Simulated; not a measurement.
# Ir4Dy4Ge4, PBEsol: a self-consistent calculation at fixed positions

Program: an electronic-structure code (development build), plane waves with its own PAW datasets. The cell is a known structure type with other elements put in, at an estimated volume. It was generated, and needn't be a real material.

## Input

Lengths are in Å, energies in eV and positions fractional. Keys for the starting density, mixing and convergence are left out.

```yaml
crystal:
  lattice:
    - [7.156523, 0.0, 0.0]
    - [0.0, 4.461061, 0.0]
    - [0.0, 0.0, 7.484345]
  atoms:
    - { symbol: Ir, position: [0.34547, 0.25, 0.43771] }
    - { symbol: Ir, position: [0.15453, 0.75, 0.93771] }
    - { symbol: Ir, position: [0.84547, 0.25, 0.06229] }
    - { symbol: Ir, position: [0.65453, 0.75, 0.56229] }
    - { symbol: Dy, position: [0.00745, 0.25, 0.6919] }
    - { symbol: Dy, position: [0.49255, 0.75, 0.1919] }
    - { symbol: Dy, position: [0.50745, 0.25, 0.8081] }
    - { symbol: Dy, position: [0.99255, 0.75, 0.3081] }
    - { symbol: Ge, position: [0.20722, 0.25, 0.10653] }
    - { symbol: Ge, position: [0.29278, 0.75, 0.60653] }
    - { symbol: Ge, position: [0.70722, 0.25, 0.39347] }
    - { symbol: Ge, position: [0.79278, 0.75, 0.89347] }
kpoints:
  mp_grid: { grid: [3, 4, 3], shift: [0.5, 0.5, 0.5] }
magnetization:
  spin_polarized: false
scf:
  occupations: { method: fermi_dirac }
  lower_state_search: "off"
hamiltonian:
  pseudopotentials: { kind: paw }
  xc: pbesol
basis:
  ecutwfc: 420
```

## Result

- Free energy: -106191.8743 eV per cell, -8849.3229 eV per atom (its zero depends on the PAW datasets)
- Energy extrapolated to zero smearing: -106190.3079 eV per cell
- Valence electrons: 204
- k-points at the start of the run: 8
- Spin: not polarised

Electrons near each atom are the smooth valence density's integral over a sphere (radii in Å: Ir 1.40, Dy 1.40, Ge 1.40). The spheres may overlap, only waves up to 11 Å⁻¹ are summed, and the values aren't ionic charges.

| Atom | Electrons |
|---|---|
| Ir 1 | 15.96 |
| Ir 2 | 15.96 |
| Ir 3 | 15.96 |
| Ir 4 | 15.96 |
| Dy 5 | 17.94 |
| Dy 6 | 17.94 |
| Dy 7 | 17.94 |
| Dy 8 | 17.94 |
| Ge 9 | 13.14 |
| Ge 10 | 13.14 |
| Ge 11 | 13.14 |
| Ge 12 | 13.14 |

Long-wave Fourier components of the smooth valence density, as its integral over the cell times exp(-iG·r), in electrons:

| h k l | d, Å | Re | Im |
|---|---|---|---|
| 1 0 1 | 5.172 | 15.7 | 0.00 |
| 1 0 -1 | 5.172 | 15.7 | 0.00 |
| 0 1 1 | 3.832 | 9.27 | 0.00 |
| 0 1 -1 | 3.832 | -9.27 | 0.00 |
| 0 0 2 | 3.742 | 0.48 | 0.00 |
| 2 0 0 | 3.578 | 3.03 | 0.00 |
| 1 1 1 | 3.378 | 3.70 | 0.00 |
| 1 1 -1 | 3.378 | 3.70 | 0.00 |
| 1 -1 1 | 3.378 | -3.70 | 0.00 |
| 1 -1 -1 | 3.378 | -3.70 | 0.00 |
| 1 0 2 | 3.316 | -14.6 | 0.00 |
| 1 0 -2 | 3.316 | 14.6 | 0.00 |
| 2 0 1 | 3.228 | 7.03 | 0.00 |
| 2 0 -1 | 3.228 | -7.03 | 0.00 |

This state isn't known to be the ground state.
